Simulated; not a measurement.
# MnAgF3, r2SCAN: a self-consistent calculation at fixed positions

Program: an electronic-structure code (development build), plane waves with its own PAW datasets. The cell is a known structure type with other elements put in, then strained and with its atoms displaced. It was generated, and needn't be a real material.

## Input

Lengths are in Å, energies in eV and positions fractional. Keys for the starting density, mixing and convergence are left out.

```yaml
crystal:
  lattice:
    - [3.895804, 0.008591, 0.042259]
    - [0.008591, 3.862712, -0.005074]
    - [0.042259, -0.005074, 3.907857]
  atoms:
    - { symbol: Mn, position: [0.503168, 0.505526, 0.487196] }
    - { symbol: Ag, position: [0.00378, 0.001742, 0.010512] }
    - { symbol: F, position: [0.493388, 0.478617, 0.997819] }
    - { symbol: F, position: [0.996127, 0.48509, 0.498938] }
    - { symbol: F, position: [0.49326, 0.009421, 0.512201] }
kpoints:
  mp_grid: { grid: [5, 5, 5], shift: [0.5, 0.0, 0.5] }
magnetization:
  spin_polarized: true
scf:
  occupations: { method: fermi_dirac }
hamiltonian:
  pseudopotentials: { kind: paw }
  xc: r2scan
basis:
  ecutwfc: 500
```

## Result

- Free energy: -13938.6739 eV per cell, -2787.7348 eV per atom (its zero depends on the PAW datasets)
- Energy extrapolated to zero smearing: -13938.6622 eV per cell
- Valence electrons: 55
- k-points at the start of the run: 63
- Spin: collinear
- Total spin moment of the cell: about 4.8 μB

Electrons near each atom are the smooth valence density's integral over a sphere (radii in Å: Mn 1.40, Ag 1.40, F 0.96). The spheres may overlap, only waves up to 11 Å⁻¹ are summed, and the values aren't ionic charges. The spin moments are the program's own, from other spheres that don't overlap.

| Atom | Electrons | Spin moment, μB |
|---|---|---|
| Mn 1 | 15.12 | 3.89 |
| Ag 2 | 17.78 | 0.00 |
| F 3 | 6.80 | 0.08 |
| F 4 | 6.80 | 0.08 |
| F 5 | 6.80 | 0.08 |

Long-wave Fourier components of the smooth valence density, as the integral over the cell of the density times exp(-iG·r), in electrons:

| h k l | d, Å | Re | Im |
|---|---|---|---|
| 0 0 1 | 3.907 | -3.03 | -1.40 |
| 1 0 0 | 3.895 | -3.05 | -0.48 |
| 0 1 0 | 3.863 | -2.99 | -1.50 |
| 1 0 1 | 2.789 | 16.6 | -1.12 |
| 0 1 -1 | 2.751 | 16.4 | -0.74 |
| 1 1 0 | 2.749 | 16.4 | -0.56 |
| 0 1 1 | 2.743 | 16.5 | 0.00 |
| 1 -1 0 | 2.737 | 16.4 | -0.66 |
| 1 0 -1 | 2.729 | 16.3 | -0.10 |
| 1 1 1 | 2.263 | 14.8 | -0.22 |
| 1 -1 1 | 2.260 | 14.9 | -2.12 |
| 1 1 -1 | 2.234 | 14.7 | 2.94 |
| 1 -1 -1 | 2.224 | 14.6 | 1.05 |
| 0 0 2 | 1.954 | 27.2 | -0.33 |

This state isn't known to be the ground state.
